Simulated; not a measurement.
# AgBr, LDA: a self-consistent calculation at fixed positions

Program: an electronic-structure code (development build), plane waves with its own PAW datasets. The cell is a known structure type with other elements put in, then strained and with its atoms displaced. It was generated, and needn't be a real material.

## Input

Lengths are in Å, energies in eV and positions fractional. Keys for the starting density, mixing and convergence are left out.

```yaml
crystal:
  lattice:
    - [-0.012081, 2.804645, 2.80193]
    - [2.781065, 0.000403, 2.789447]
    - [2.775203, 2.7863, 0.006264]
  atoms:
    - { symbol: Ag, position: [0.058945, 0.926942, 0.03145] }
    - { symbol: Br, position: [0.388451, 0.507348, 0.57627] }
kpoints:
  mp_grid: { grid: [6, 6, 6], shift: [0.5, 0.5, 0.0] }
magnetization:
  spin_polarized: false
scf:
  occupations: { method: fermi_dirac }
  lower_state_search: "off"
hamiltonian:
  pseudopotentials: { kind: paw }
  xc: lda
basis:
  ecutwfc: 420
```

## Result

- Free energy: -10152.2033 eV per cell, -5076.1017 eV per atom (its zero depends on the PAW datasets)
- Energy extrapolated to zero smearing: -10152.2032 eV per cell
- Valence electrons: 26
- k-points at the start of the run: 108
- Spin: not polarised

Electrons near each atom are the smooth valence density's integral over a sphere (radii in Å: Ag 1.40, Br 1.40). The spheres may overlap, only waves up to 11 Å⁻¹ are summed, and the values aren't ionic charges.

| Atom | Electrons |
|---|---|
| Ag 1 | 18.12 |
| Br 2 | 6.23 |

Long-wave Fourier components of the smooth valence density, as its integral over the cell times exp(-iG·r), in electrons:

| h k l | d, Å | Re | Im |
|---|---|---|---|
| 1 0 0 | 3.239 | 9.94 | -6.92 |
| 1 1 1 | 3.220 | 10.0 | -2.01 |
| 0 1 0 | 3.220 | 8.67 | 6.03 |
| 0 0 1 | 3.211 | 10.1 | -1.12 |
| 1 0 1 | 2.795 | 12.5 | -5.94 |
| 1 1 0 | 2.792 | 13.9 | 2.53 |
| 0 1 1 | 2.784 | 13.6 | 1.90 |
| 2 1 1 | 1.982 | 7.84 | -3.28 |
| 1 -1 0 | 1.979 | 6.12 | -5.64 |
| 1 0 -1 | 1.974 | 8.41 | -0.78 |
| 1 2 1 | 1.970 | 8.43 | 2.92 |
| 0 1 -1 | 1.969 | 7.16 | 5.32 |
| 1 1 2 | 1.966 | 8.51 | -2.69 |
| 2 0 1 | 1.691 | 3.71 | -5.34 |

This state isn't known to be the ground state.
